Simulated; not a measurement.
# O3Se2Ti2La2, r2SCAN with spin-orbit coupling: a self-consistent calculation at fixed positions

Program: an electronic-structure code (development build), plane waves with its own PAW datasets. The cell is a known structure type with other elements put in, at an estimated volume. It was generated, and needn't be a real material.

## Input

Lengths are in Å, energies in eV and positions fractional. Keys for the starting density, mixing and convergence are left out.

```yaml
crystal:
  lattice:
    - [0.0, 4.160673, 0.0]
    - [4.160734, 0.0, 0.0]
    - [2.080367, 2.080336, -9.415505]
  atoms:
    - { symbol: O, position: [0.25, 0.75, 0.5] }
    - { symbol: O, position: [0.75, 0.25, 0.5] }
    - { symbol: O, position: [0.5, 0.5, 0.0] }
    - { symbol: Se, position: [0.09533, 0.09533, 0.80934] }
    - { symbol: Se, position: [0.90467, 0.90467, 0.19066] }
    - { symbol: Ti, position: [0.0, 0.5, 0.0] }
    - { symbol: Ti, position: [0.5, 0.0, 0.0] }
    - { symbol: La, position: [0.6837, 0.6837, 0.6326] }
    - { symbol: La, position: [0.3163, 0.3163, 0.3674] }
kpoints:
  mp_grid: { grid: [5, 5, 2], shift: [0.0, 0.0, 0.0] }
magnetization:
  noncollinear: true
  spin_orbit: true
scf:
  occupations: { method: fermi_dirac }
hamiltonian:
  pseudopotentials: { kind: paw_fr }
  xc: r2scan
basis:
  ecutwfc: 500
```

## Result

- Free energy: -30180.4857 eV per cell, -3353.3873 eV per atom (its zero depends on the PAW datasets)
- Energy extrapolated to zero smearing: -30180.4145 eV per cell
- Valence electrons: 96
- k-points at the start of the run: 26
- Spin: spinor wavefunctions, with every site's spin moment under 0.01 μB

Electrons near each atom are the smooth valence density's integral over a sphere (radii in Å: O 0.95, Se 1.40, Ti 1.40, La 1.40). The spheres may overlap, only waves up to 11 Å⁻¹ are summed, and the values aren't ionic charges.

| Atom | Electrons |
|---|---|
| O 1 | 5.71 |
| O 2 | 5.71 |
| O 3 | 5.74 |
| Se 4 | 15.21 |
| Se 5 | 15.21 |
| Ti 6 | 11.05 |
| Ti 7 | 11.05 |
| La 8 | 8.17 |
| La 9 | 8.17 |

Long-wave Fourier components of the smooth valence density, as its integral over the cell times exp(-iG·r), in electrons:

| h k l | d, Å | Re | Im |
|---|---|---|---|
| 0 0 1 | 9.415 | 14.7 | 0.00 |
| 0 0 2 | 4.708 | 14.3 | 0.00 |
| 0 1 0 | 4.063 | 11.3 | 0.00 |
| 0 1 1 | 4.063 | 11.3 | 0.00 |
| 1 0 0 | 4.063 | 11.3 | 0.00 |
| 1 0 1 | 4.063 | 11.3 | 0.00 |
| 0 1 2 | 3.468 | -0.71 | 0.00 |
| 0 1 -1 | 3.468 | -0.71 | 0.00 |
| 1 0 2 | 3.468 | -0.71 | 0.00 |
| 1 0 -1 | 3.468 | -0.71 | 0.00 |
| 0 0 3 | 3.139 | -2.90 | 0.00 |
| 1 1 1 | 2.942 | 10.4 | 0.00 |
| 1 -1 0 | 2.942 | 10.4 | 0.00 |
| 1 1 0 | 2.808 | 2.07 | 0.00 |

A later search on this cell and these settings reached a state 36 meV per atom lower, so the state above isn't the ground state.
